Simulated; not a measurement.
# NaSe, a composed functional: a self-consistent calculation at fixed positions

Program: an electronic-structure code (development build), plane waves with its own PAW datasets. The cell is a known structure type with other elements put in, at an estimated volume. It was generated, and needn't be a real material.

## Input

Lengths are in Å, energies in eV and positions fractional. Keys for the starting density, mixing and convergence are left out.

```yaml
crystal:
  lattice:
    - [0.0, 2.878162, 2.878162]
    - [2.878162, 0.0, 2.878162]
    - [2.878162, 2.878162, 0.0]
  atoms:
    - { symbol: Na, position: [0.0, 0.0, 0.0] }
    - { symbol: Se, position: [0.5, 0.5, 0.5] }
kpoints:
  mp_grid: { grid: [5, 5, 5], shift: [0.0, 0.0, 0.0] }
magnetization:
  spin_polarized: false
scf:
  occupations: { method: methfessel_paxton, width: 0.0472 }
  lower_state_search: "off"
hamiltonian:
  pseudopotentials: { kind: paw }
  xc: { exchange: r2scan, correlation: pbesol }
basis:
  ecutwfc: 500
```

## Result

- Free energy: -6975.5879 eV per cell, -3487.7940 eV per atom (its zero depends on the PAW datasets)
- Energy extrapolated to zero smearing: -6975.5877 eV per cell
- Valence electrons: 25
- k-points at the start of the run: 10
- Spin: not polarised

Electrons near each atom are the smooth valence density's integral over a sphere (radii in Å: Na 1.40, Se 1.40). The spheres may overlap, only waves up to 11 Å⁻¹ are summed, and the values aren't ionic charges.

| Atom | Electrons |
|---|---|
| Na 1 | 8.30 |
| Se 2 | 14.85 |

Long-wave Fourier components of the smooth valence density, as its integral over the cell times exp(-iG·r), in electrons:

| h k l | d, Å | Re | Im |
|---|---|---|---|
| 0 0 1 | 3.323 | -4.66 | 0.00 |
| 0 1 0 | 3.323 | -4.66 | 0.00 |
| 1 0 0 | 3.323 | -4.66 | 0.00 |
| 1 1 1 | 3.323 | -4.66 | 0.00 |
| 0 1 1 | 2.878 | 17.1 | 0.00 |
| 1 0 1 | 2.878 | 17.1 | 0.00 |
| 1 1 0 | 2.878 | 17.1 | 0.00 |
| 0 1 -1 | 2.035 | 13.3 | 0.00 |
| 1 0 -1 | 2.035 | 13.3 | 0.00 |
| 1 1 2 | 2.035 | 13.3 | 0.00 |
| 1 2 1 | 2.035 | 13.3 | 0.00 |
| 1 -1 0 | 2.035 | 13.3 | 0.00 |
| 2 1 1 | 2.035 | 13.3 | 0.00 |
| 0 1 2 | 1.736 | -1.92 | 0.00 |

This state isn't known to be the ground state.
